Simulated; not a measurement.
# MnFe2Si, PBE: a self-consistent calculation at fixed positions

Program: an electronic-structure code (development build), plane waves with its own PAW datasets. The cell matches entry 1539791 of the Crystallography Open Database, at 1.023 times its volume per atom.

## Input

Lengths are in Å, energies in eV and positions fractional. Keys for the starting density, mixing and convergence are left out.

```yaml
crystal:
  lattice:
    - [0.0, 2.816006, 2.816006]
    - [2.816006, 0.0, 2.816006]
    - [2.816006, 2.816006, 0.0]
  atoms:
    - { symbol: Mn, position: [0.0, 0.0, 0.0] }
    - { symbol: Fe, position: [0.25, 0.25, 0.25] }
    - { symbol: Fe, position: [0.75, 0.75, 0.75] }
    - { symbol: Si, position: [0.5, 0.5, 0.5] }
kpoints:
  mp_grid: { grid: [6, 6, 6], shift: [0.0, 0.0, 0.0] }
magnetization:
  spin_polarized: false
scf:
  occupations: { method: fermi_dirac }
  lower_state_search: "off"
hamiltonian:
  pseudopotentials: { kind: paw }
  xc: pbe
basis:
  ecutwfc: 420
```

## Result

- Free energy: -13496.1622 eV per cell, -3374.0405 eV per atom (its zero depends on the PAW datasets)
- Energy extrapolated to zero smearing: -13495.9886 eV per cell
- Valence electrons: 51
- k-points at the start of the run: 16
- Spin: not polarised

Electrons near each atom are the smooth valence density's integral over a sphere (radii in Å: Mn 1.40, Fe 1.40, Si 1.40). The spheres may overlap, only waves up to 11 Å⁻¹ are summed, and the values aren't ionic charges.

| Atom | Electrons |
|---|---|
| Mn 1 | 15.04 |
| Fe 2 | 16.24 |
| Fe 3 | 16.24 |
| Si 4 | 3.90 |

Long-wave Fourier components of the smooth valence density, as its integral over the cell times exp(-iG·r), in electrons:

| h k l | d, Å | Re | Im |
|---|---|---|---|
| 0 0 1 | 3.252 | 9.60 | 0.00 |
| 0 1 0 | 3.252 | 9.60 | 0.00 |
| 1 0 0 | 3.252 | 9.60 | 0.00 |
| 1 1 1 | 3.252 | 9.60 | 0.00 |
| 0 1 1 | 2.816 | -11.2 | 0.00 |
| 1 0 1 | 2.816 | -11.2 | 0.00 |
| 1 1 0 | 2.816 | -11.2 | 0.00 |
| 0 1 -1 | 1.991 | 24.0 | 0.00 |
| 1 0 -1 | 1.991 | 24.0 | 0.00 |
| 1 1 2 | 1.991 | 24.0 | 0.00 |
| 1 2 1 | 1.991 | 24.0 | 0.00 |
| 1 -1 0 | 1.991 | 24.0 | 0.00 |
| 2 1 1 | 1.991 | 24.0 | 0.00 |
| 0 1 2 | 1.698 | 6.32 | 0.00 |

This state isn't known to be the ground state.
